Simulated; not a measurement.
# Ge4Fe6Li, r2SCAN: a self-consistent calculation at fixed positions

Program: an electronic-structure code (development build), plane waves with its own PAW datasets. The cell is strained, with displaced atoms. It was generated, and needn't be a real material.

## Input

Lengths are in Å, energies in eV and positions fractional. Keys for the starting density, mixing and convergence are left out.

```yaml
crystal:
  lattice:
    - [-0.058534, 5.11734, -0.01419]
    - [4.439525, -2.609367, -0.020818]
    - [2.978442, -0.015325, -6.658438]
  atoms:
    - { symbol: Ge, position: [0.3441, 0.660116, 0.499055] }
    - { symbol: Ge, position: [0.577356, 0.276468, 0.505449] }
    - { symbol: Ge, position: [0.122356, 0.190326, 0.882118] }
    - { symbol: Ge, position: [0.827046, 0.677892, 0.130836] }
    - { symbol: Fe, position: [0.431782, 0.760034, 0.184075], spin: 4.0 }
    - { symbol: Fe, position: [0.543807, 0.191197, 0.812739], spin: -4.0 }
    - { symbol: Li, position: [0.018231, 0.042558, 0.496879] }
    - { symbol: Fe, position: [0.621189, 0.70794, 0.83857], spin: 4.0 }
    - { symbol: Fe, position: [0.91645, 0.291427, 0.190402], spin: -4.0 }
    - { symbol: Fe, position: [0.444119, 0.261193, 0.175646], spin: 4.0 }
    - { symbol: Fe, position: [0.113106, 0.676701, 0.830638], spin: -4.0 }
kpoints:
  mp_grid: { grid: [4, 5, 3], shift: [0.0, 0.0, 0.5] }
magnetization:
  spin_polarized: true
scf:
  occupations: { method: fermi_dirac }
hamiltonian:
  pseudopotentials: { kind: paw }
  xc: r2scan
basis:
  ecutwfc: 500
```

## Result

- Free energy: -44325.1190 eV per cell, -4029.5563 eV per atom (its zero depends on the PAW datasets)
- Energy extrapolated to zero smearing: -44325.0186 eV per cell
- Valence electrons: 155
- k-points at the start of the run: 31
- Spin: collinear
- Total spin moment of the cell: about -14.6 μB

Electrons near each atom are the smooth valence density's integral over a sphere (radii in Å: Ge 1.40, Fe 1.40, Li 1.40). The spheres may overlap, only waves up to 11 Å⁻¹ are summed, and the values aren't ionic charges. The spin moments are the program's own, from other spheres that don't overlap.

| Atom | Electrons | Spin moment, μB |
|---|---|---|
| Ge 1 | 13.08 | 0.02 |
| Ge 2 | 13.24 | 0.02 |
| Ge 3 | 13.52 | 0.04 |
| Ge 4 | 14.35 | 0.03 |
| Fe 5 | 15.94 | -2.50 |
| Fe 6 | 16.11 | -2.38 |
| Li 7 | 3.04 | 0.03 |
| Fe 8 | 15.83 | -2.63 |
| Fe 9 | 15.90 | -2.57 |
| Fe 10 | 16.42 | -2.11 |
| Fe 11 | 15.77 | -2.71 |

Long-wave Fourier components of the smooth valence density, as the integral over the cell of the density times exp(-iG·r), in electrons:

| h k l | d, Å | Re | Im |
|---|---|---|---|
| 0 0 1 | 6.639 | 28.7 | -1.80 |
| 1 -1 0 | 4.361 | -8.14 | -4.54 |
| 0 1 1 | 4.316 | -5.33 | 9.89 |
| 1 0 0 | 4.270 | -26.4 | -1.55 |
| 1 -1 -1 | 4.080 | 3.72 | -6.03 |
| 1 0 1 | 4.027 | 17.8 | 7.11 |
| 0 1 0 | 4.014 | -14.5 | -3.04 |
| 1 -1 1 | 3.325 | 17.6 | 0.13 |
| 0 1 2 | 3.321 | -3.75 | 7.54 |
| 0 0 2 | 3.320 | -22.0 | 2.25 |
| 1 0 -1 | 3.272 | 5.64 | 3.52 |
| 1 -1 -2 | 2.976 | 11.3 | -3.41 |
| 1 0 2 | 2.964 | 11.4 | -0.62 |
| 0 1 -1 | 2.938 | 6.59 | -1.91 |

This state isn't known to be the ground state.
